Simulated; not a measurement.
# Cs4C6, r2SCAN: a self-consistent calculation at fixed positions

Program: an electronic-structure code (development build), plane waves with its own PAW datasets. The cell is a known structure type with other elements put in, at an estimated volume. It was generated, and needn't be a real material.

## Input

Lengths are in Å, energies in eV and positions fractional. Keys for the starting density, mixing and convergence are left out.

```yaml
crystal:
  lattice:
    - [-4.664852, 0.0, 4.415049]
    - [4.664852, 0.0, 4.415049]
    - [0.0, 7.016457, 4.415049]
  atoms:
    - { symbol: Cs, position: [0.75, 0.25, 0.5] }
    - { symbol: Cs, position: [0.25, 0.75, 0.5] }
    - { symbol: C, position: [0.1246, 0.1246, 0.1424] }
    - { symbol: C, position: [0.267, 0.267, 0.8576] }
    - { symbol: C, position: [0.8754, 0.8754, 0.8576] }
    - { symbol: C, position: [0.733, 0.733, 0.1424] }
    - { symbol: C, position: [0.8565, 0.8565, 0.287] }
    - { symbol: C, position: [0.1435, 0.1435, 0.713] }
    - { symbol: Cs, position: [0.71227, 0.28773, 0.0] }
    - { symbol: Cs, position: [0.28773, 0.71227, 0.0] }
kpoints:
  mp_grid: { grid: [3, 3, 3], shift: [0.0, 0.0, 0.0] }
magnetization:
  spin_polarized: false
scf:
  occupations: { method: fermi_dirac }
  lower_state_search: "off"
hamiltonian:
  pseudopotentials: { kind: paw }
  xc: r2scan
basis:
  ecutwfc: 500
```

## Result

- Free energy: -24233.6800 eV per cell, -2423.3680 eV per atom (its zero depends on the PAW datasets)
- Energy extrapolated to zero smearing: -24233.4835 eV per cell
- Valence electrons: 60
- k-points at the start of the run: 8
- Spin: not polarised

Electrons near each atom are the smooth valence density's integral over a sphere (radii in Å: Cs 1.40, C 1.06). The spheres may overlap, only waves up to 11 Å⁻¹ are summed, and the values aren't ionic charges.

| Atom | Electrons |
|---|---|
| Cs 1 | 6.68 |
| Cs 2 | 6.68 |
| C 3 | 3.19 |
| C 4 | 3.19 |
| C 5 | 3.19 |
| C 6 | 3.19 |
| C 7 | 3.18 |
| C 8 | 3.18 |
| Cs 9 | 6.71 |
| Cs 10 | 6.71 |

Long-wave Fourier components of the smooth valence density, as its integral over the cell times exp(-iG·r), in electrons:

| h k l | d, Å | Re | Im |
|---|---|---|---|
| 0 0 1 | 7.016 | 7.58 | 0.00 |
| 0 1 0 | 5.833 | 5.53 | 0.00 |
| 0 1 1 | 5.833 | 5.53 | 0.00 |
| 1 0 0 | 5.833 | 5.53 | 0.00 |
| 1 0 1 | 5.833 | 5.53 | 0.00 |
| 1 -1 0 | 4.665 | -0.99 | 0.00 |
| 1 1 1 | 4.415 | -3.58 | 0.00 |
| 1 -1 1 | 3.885 | 6.63 | 0.00 |
| 1 -1 -1 | 3.885 | 6.63 | 0.00 |
| 0 1 2 | 3.779 | -6.39 | 0.00 |
| 0 1 -1 | 3.779 | -6.39 | 0.00 |
| 1 0 2 | 3.779 | -6.39 | 0.00 |
| 1 0 -1 | 3.779 | -6.39 | 0.00 |
| 1 1 0 | 3.737 | 10.4 | 0.00 |

This state isn't known to be the ground state.
